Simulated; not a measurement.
# ZnTeHfNiSn, PBE: a self-consistent calculation at fixed positions

Program: an electronic-structure code (development build), plane waves with its own PAW datasets. The cell is a stack of two films. It was generated, and needn't be a real material.

## Input

Lengths are in Å, energies in eV and positions fractional. Keys for the starting density, mixing and convergence are left out.

```yaml
crystal:
  lattice:
    - [4.44044, 0.028985, -0.039851]
    - [-2.195119, 3.742582, 0.039152]
    - [-0.072998, 0.040666, 7.895066]
  atoms:
    - { symbol: Zn, position: [0.962948, 0.234991, 0.169107] }
    - { symbol: Te, position: [0.334433, 0.871526, 0.291816] }
    - { symbol: Hf, position: [0.384791, 0.361016, 0.888873] }
    - { symbol: Ni, position: [0.100397, 0.712029, 0.662209] }
    - { symbol: Sn, position: [0.409095, 0.334704, 0.579402] }
kpoints:
  mp_grid: { grid: [5, 5, 3], shift: [0.0, 0.5, 0.0] }
magnetization:
  spin_polarized: false
scf:
  occupations: { method: fermi_dirac }
  lower_state_search: "off"
hamiltonian:
  pseudopotentials: { kind: paw }
  xc: pbe
basis:
  ecutwfc: 420
```

## Result

- Free energy: -37881.2668 eV per cell, -7576.2534 eV per atom (its zero depends on the PAW datasets)
- Energy extrapolated to zero smearing: -37881.1924 eV per cell
- Valence electrons: 86
- k-points at the start of the run: 38
- Spin: not polarised

Electrons near each atom are the smooth valence density's integral over a sphere (radii in Å: Zn 1.40, Te 1.40, Hf 1.40, Ni 1.38, Sn 1.40). The spheres may overlap, only waves up to 11 Å⁻¹ are summed, and the values aren't ionic charges.

| Atom | Electrons |
|---|---|
| Zn 1 | 11.27 |
| Te 2 | 14.13 |
| Hf 3 | 23.79 |
| Ni 4 | 17.49 |
| Sn 5 | 12.52 |

Long-wave Fourier components of the smooth valence density, as its integral over the cell times exp(-iG·r), in electrons:

| h k l | d, Å | Re | Im |
|---|---|---|---|
| 0 0 1 | 7.894 | 0.00 | 12.4 |
| 0 0 2 | 3.947 | -13.1 | -4.63 |
| 1 0 0 | 3.845 | -7.32 | -34.8 |
| 1 -1 0 | 3.800 | 4.52 | -10.2 |
| 0 1 0 | 3.757 | -12.4 | -10.2 |
| 1 0 -1 | 3.471 | -15.1 | 7.91 |
| 1 -1 -1 | 3.452 | -2.31 | -5.97 |
| 1 0 1 | 3.442 | 6.35 | -2.81 |
| 0 1 1 | 3.406 | -4.35 | -38.3 |
| 1 -1 1 | 3.396 | 31.8 | 28.4 |
| 0 1 -1 | 3.378 | -5.23 | 2.58 |
| 1 0 -2 | 2.769 | -16.1 | 29.9 |
| 1 -1 -2 | 2.767 | 18.9 | -16.5 |
| 1 0 2 | 2.740 | -4.80 | -19.9 |

This state isn't known to be the ground state.
